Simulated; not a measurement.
# K4I2As4, PBE with spin-orbit coupling: a self-consistent calculation at fixed positions

Program: an electronic-structure code (development build), plane waves with its own PAW datasets. The cell is a known structure type with other elements put in, at an estimated volume. It was generated, and needn't be a real material.

## Input

Lengths are in Å, energies in eV and positions fractional. Keys for the starting density, mixing and convergence are left out.

```yaml
crystal:
  lattice:
    - [0.0, 0.0, 7.027618]
    - [7.132796, -3.771388, 3.513809]
    - [7.132796, 3.771388, -3.513809]
  atoms:
    - { symbol: K, position: [0.337, 0.0186, 0.6926] }
    - { symbol: K, position: [0.663, 0.9814, 0.3074] }
    - { symbol: K, position: [0.163, 0.6926, 0.0186] }
    - { symbol: K, position: [0.837, 0.3074, 0.9814] }
    - { symbol: I, position: [0.25, 0.5, 0.5] }
    - { symbol: I, position: [0.75, 0.5, 0.5] }
    - { symbol: As, position: [0.3269, 0.7761, 0.4299] }
    - { symbol: As, position: [0.6731, 0.2239, 0.5701] }
    - { symbol: As, position: [0.1731, 0.4299, 0.7761] }
    - { symbol: As, position: [0.8269, 0.5701, 0.2239] }
kpoints:
  mp_grid: { grid: [4, 3, 3], shift: [0.0, 0.0, 0.0] }
magnetization:
  noncollinear: true
  spin_orbit: true
scf:
  occupations: { method: gaussian, width: 0.2185 }
hamiltonian:
  pseudopotentials: { kind: paw_fr }
  xc: pbe
basis:
  ecutwfc: 420
```

## Result

- Free energy: -40605.7028 eV per cell, -4060.5703 eV per atom (its zero depends on the PAW datasets)
- Energy extrapolated to zero smearing: -40605.6292 eV per cell
- Valence electrons: 130
- k-points at the start of the run: 14
- Spin: spinor wavefunctions, with every site's spin moment under 0.01 μB

Electrons near each atom are the smooth valence density's integral over a sphere (radii in Å: K 1.40, I 1.40, As 1.40). The spheres may overlap, only waves up to 11 Å⁻¹ are summed, and the values aren't ionic charges.

| Atom | Electrons |
|---|---|
| K 1 | 7.81 |
| K 2 | 7.81 |
| K 3 | 7.81 |
| K 4 | 7.81 |
| I 5 | 15.15 |
| I 6 | 15.15 |
| As 7 | 13.98 |
| As 8 | 13.98 |
| As 9 | 13.98 |
| As 10 | 13.98 |

Long-wave Fourier components of the smooth valence density, as its integral over the cell times exp(-iG·r), in electrons:

| h k l | d, Å | Re | Im |
|---|---|---|---|
| 0 1 1 | 7.133 | 38.0 | 0.00 |
| 0 0 1 | 6.668 | -40.5 | 0.00 |
| 0 1 0 | 6.668 | -40.5 | 0.00 |
| 1 0 -2 | 4.171 | -20.0 | 0.00 |
| 1 1 1 | 4.171 | -20.0 | 0.00 |
| 1 2 0 | 4.171 | 20.0 | 0.00 |
| 1 -1 -1 | 4.171 | 20.0 | 0.00 |
| 0 1 2 | 4.023 | -28.0 | 0.00 |
| 0 2 1 | 4.023 | -28.0 | 0.00 |
| 0 1 -1 | 3.771 | -13.6 | 0.00 |
| 0 2 2 | 3.566 | -35.5 | 0.00 |
| 2 1 -1 | 3.514 | 44.6 | 0.00 |
| 0 0 2 | 3.334 | 17.3 | 0.00 |
| 0 2 0 | 3.334 | 17.3 | 0.00 |

This state isn't known to be the ground state.
